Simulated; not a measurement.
# CdSnNa2S4, r2SCAN: a self-consistent calculation at fixed positions

Program: an electronic-structure code (development build), plane waves with its own PAW datasets. The cell is a slab in vacuum. It was generated, and needn't be a real material.

## Input

Lengths are in Å, energies in eV and positions fractional. Keys for the starting density, mixing and convergence are left out.

```yaml
crystal:
  lattice:
    - [6.542449, 0.0, 0.0]
    - [-3.053084, -5.559052, 0.0]
    - [0.0, 0.0, 22.17690925]
  atoms:
    - { symbol: Cd, position: [0.429854, 0.086842, 0.43898299] }
    - { symbol: Sn, position: [0.721899, 0.747237, 0.38328154] }
    - { symbol: Na, position: [0.03726, 0.355676, 0.49315969] }
    - { symbol: Na, position: [0.690933, 0.731017, 0.56265044] }
    - { symbol: S, position: [0.769698, 0.418942, 0.40501581] }
    - { symbol: S, position: [0.203956, 0.092103, 0.53140105] }
    - { symbol: S, position: [0.510958, 0.795043, 0.46023388] }
    - { symbol: S, position: [0.798855, 0.403011, 0.61671846] }
kpoints:
  mp_grid: { grid: [3, 3, 1], shift: [0.5, 0.0, 0.0] }
magnetization:
  spin_polarized: false
scf:
  occupations: { method: fermi_dirac }
  lower_state_search: "off"
hamiltonian:
  pseudopotentials: { kind: paw }
  xc: r2scan
efield:
  axis: 3
  dipole_correction: true
basis:
  ecutwfc: 500
```

## Result

- Free energy: -20907.6552 eV per cell, -2613.4569 eV per atom (its zero depends on the PAW datasets)
- Energy extrapolated to zero smearing: -20907.4874 eV per cell
- Valence electrons: 76
- k-points at the start of the run: 5
- Spin: not polarised

Electrons near each atom are the smooth valence density's integral over a sphere (radii in Å: Cd 1.40, Sn 1.40, Na 1.40, S 1.32). The spheres may overlap, only waves up to 11 Å⁻¹ are summed, and the values aren't ionic charges.

| Atom | Electrons |
|---|---|
| Cd 1 | 18.98 |
| Sn 2 | 12.33 |
| Na 3 | 8.26 |
| Na 4 | 8.19 |
| S 5 | 5.48 |
| S 6 | 5.12 |
| S 7 | 5.59 |
| S 8 | 4.88 |

Long-wave Fourier components of the smooth valence density, as the integral over the cell of the density times exp(-iG·r), in electrons:

| h k l | d, Å | Re | Im |
|---|---|---|---|
| 0 0 1 | 22.177 | -66.5 | -13.2 |
| 0 0 2 | 11.088 | 42.9 | 21.3 |
| 0 0 3 | 7.392 | -15.7 | -21.8 |
| 1 0 0 | 5.734 | -14.3 | 14.7 |
| 0 1 0 | 5.559 | 6.14 | 0.81 |
| 1 0 1 | 5.552 | 15.4 | -1.77 |
| 1 0 -1 | 5.552 | 10.0 | -17.5 |
| 0 0 4 | 5.544 | -4.83 | 16.1 |
| 1 -1 0 | 5.541 | 2.08 | -8.84 |
| 0 1 1 | 5.392 | -3.53 | -4.34 |
| 0 1 -1 | 5.392 | -9.93 | 6.38 |
| 1 -1 1 | 5.376 | -3.73 | 6.14 |
| 1 -1 -1 | 5.376 | 2.28 | 7.79 |
| 1 0 2 | 5.094 | -10.8 | -16.1 |

This state isn't known to be the ground state.
